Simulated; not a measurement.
# In4CeGe6, r2SCAN: a self-consistent calculation at fixed positions

Program: an electronic-structure code (development build), plane waves with its own PAW datasets. The system is an isolated atom, molecule or cluster in a periodic box.

## Input

Lengths are in Å, energies in eV and positions fractional. Keys for the starting density, mixing and convergence are left out.

```yaml
crystal:
  lattice:
    - [14.128891, 0.0, 0.0]
    - [0.0, 15.531744, 0.0]
    - [0.0, 0.0, 15.363086]
  atoms:
    - { symbol: In, position: [0.359729642, 0.29486113, 0.543776345] }
    - { symbol: Ce, position: [0.495558775, 0.485667656, 0.498100411], spin: 1 }
    - { symbol: Ge, position: [0.576270439, 0.289968834, 0.503929594] }
    - { symbol: Ge, position: [0.39311843, 0.446294105, 0.672134991] }
    - { symbol: In, position: [0.318759739, 0.478791439, 0.326869308] }
    - { symbol: Ge, position: [0.535765518, 0.479636095, 0.29315215] }
    - { symbol: Ge, position: [0.344789574, 0.62481801, 0.455042793] }
    - { symbol: Ge, position: [0.681240261, 0.399722253, 0.582610095] }
    - { symbol: Ge, position: [0.641831993, 0.59015237, 0.370930384] }
    - { symbol: In, position: [0.582911215, 0.524799926, 0.70684785] }
    - { symbol: In, position: [0.535965082, 0.710031166, 0.498831415] }
kpoints:
  mp_grid: { grid: [1, 1, 1], shift: [0.0, 0.0, 0.0] }
magnetization:
  spin_polarized: true
scf:
  occupations: { method: fermi_dirac }
hamiltonian:
  pseudopotentials: { kind: paw }
  xc: r2scan
basis:
  ecutwfc: 500
```

## Result

- Free energy: -54841.0267 eV per cell, -4985.5479 eV per atom (its zero depends on the PAW datasets)
- Energy extrapolated to zero smearing: -54840.9066 eV per cell
- Valence electrons: 148
- k-points at the start of the run: 1
- Spin: collinear
- Total spin moment of the cell: about 3.8 μB

Electrons near each atom are the smooth valence density's integral over a sphere (radii in Å: In 1.40, Ce 1.40, Ge 1.40). The spheres may overlap, only waves up to 11 Å⁻¹ are summed, and the values aren't ionic charges. The spin moments are the program's own, from other spheres that don't overlap.

| Atom | Electrons | Spin moment, μB |
|---|---|---|
| In 1 | 11.28 | 0.09 |
| Ce 2 | 9.32 | 1.23 |
| Ge 3 | 12.61 | 0.27 |
| Ge 4 | 12.55 | 0.46 |
| In 5 | 11.28 | -0.02 |
| Ge 6 | 12.61 | -0.26 |
| Ge 7 | 12.54 | 0.47 |
| Ge 8 | 12.61 | -0.25 |
| Ge 9 | 12.60 | 0.27 |
| In 10 | 11.29 | -0.02 |
| In 11 | 11.28 | 0.09 |

Long-wave Fourier components of the smooth valence density, as its integral over the cell times exp(-iG·r), in electrons:

| h k l | d, Å | Re | Im |
|---|---|---|---|
| 0 1 0 | 15.532 | -106 | -11.3 |
| 0 0 1 | 15.363 | -104 | -3.61 |
| 1 0 0 | 14.129 | -106 | 0.38 |
| 0 1 1 | 10.922 | 80.1 | 14.5 |
| 0 1 -1 | 10.922 | 51.2 | 3.70 |
| 1 1 0 | 10.451 | 73.5 | 5.97 |
| 1 -1 0 | 10.451 | 75.6 | -6.40 |
| 1 0 1 | 10.400 | 69.3 | 0.86 |
| 1 0 -1 | 10.400 | 78.4 | -1.07 |
| 1 1 1 | 8.641 | -50.1 | -5.96 |
| 1 1 -1 | 8.641 | -45.1 | -3.36 |
| 1 -1 1 | 8.641 | -29.2 | 2.00 |
| 1 -1 -1 | 8.641 | -55.9 | 7.80 |
| 0 2 0 | 7.766 | 33.2 | 7.14 |

A later search on this cell and these settings reached a state 2.4 meV per atom lower, so the state above isn't the ground state.
